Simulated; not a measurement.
# O3PbTi, PBE: a self-consistent calculation at fixed positions

Program: an electronic-structure code (development build), plane waves with its own PAW datasets. The cell is strained, with displaced atoms. It was generated, and needn't be a real material.

## Input

Lengths are in Å, energies in eV and positions fractional. Keys for the starting density, mixing and convergence are left out.

```yaml
crystal:
  lattice:
    - [3.98967978, 0.00148243, -0.01624271]
    - [0.00148243, 3.98793211, 0.00992477]
    - [-0.0172034, 0.01051178, 4.25805724]
  atoms:
    - { symbol: O, position: [0.50796797, 0.02479961, 0.63759414] }
    - { symbol: O, position: [0.98278508, 0.4805393, 0.62181273] }
    - { symbol: O, position: [0.51896041, 0.50949827, 0.137264] }
    - { symbol: Pb, position: [0.98775343, 0.0096772, 0.99657037] }
    - { symbol: Ti, position: [0.48674517, 0.49701442, 0.52404527] }
kpoints:
  mp_grid: { grid: [5, 5, 4], shift: [0.5, 0.0, 0.0] }
magnetization:
  spin_polarized: false
scf:
  occupations: { method: cold, width: 0.1473 }
  lower_state_search: "off"
hamiltonian:
  pseudopotentials: { kind: paw }
  xc: pbe
basis:
  ecutwfc: 420
```

## Result

- Free energy: -16112.1684 eV per cell, -3222.4337 eV per atom (its zero depends on the PAW datasets)
- Energy extrapolated to zero smearing: -16112.1684 eV per cell
- Valence electrons: 44
- k-points at the start of the run: 51
- Spin: not polarised

Electrons near each atom are the smooth valence density's integral over a sphere (radii in Å: O 0.95, Pb 1.40, Ti 1.40). The spheres may overlap, only waves up to 11 Å⁻¹ are summed, and the values aren't ionic charges.

| Atom | Electrons |
|---|---|
| O 1 | 5.67 |
| O 2 | 5.66 |
| O 3 | 5.75 |
| Pb 4 | 11.81 |
| Ti 5 | 12.17 |

Long-wave Fourier components of the smooth valence density, as the integral over the cell of the density times exp(-iG·r), in electrons:

| h k l | d, Å | Re | Im |
|---|---|---|---|
| 0 0 1 | 4.258 | -2.85 | 5.18 |
| 1 0 0 | 3.990 | -4.32 | 1.43 |
| 0 1 0 | 3.988 | -4.38 | -1.87 |
| 1 0 -1 | 2.923 | 11.0 | -1.15 |
| 0 1 1 | 2.918 | 12.8 | 3.44 |
| 0 1 -1 | 2.904 | 10.5 | -1.99 |
| 1 0 1 | 2.900 | 10.9 | 3.05 |
| 1 1 0 | 2.822 | 9.58 | -0.05 |
| 1 -1 0 | 2.819 | 9.42 | 0.70 |
| 1 -1 -1 | 2.361 | 7.22 | 7.72 |
| 1 1 -1 | 2.354 | 7.75 | 6.28 |
| 1 1 1 | 2.350 | 6.54 | -7.88 |
| 1 -1 1 | 2.341 | 7.20 | -6.73 |
| 0 0 2 | 2.129 | 8.76 | -11.1 |

This state isn't known to be the ground state.
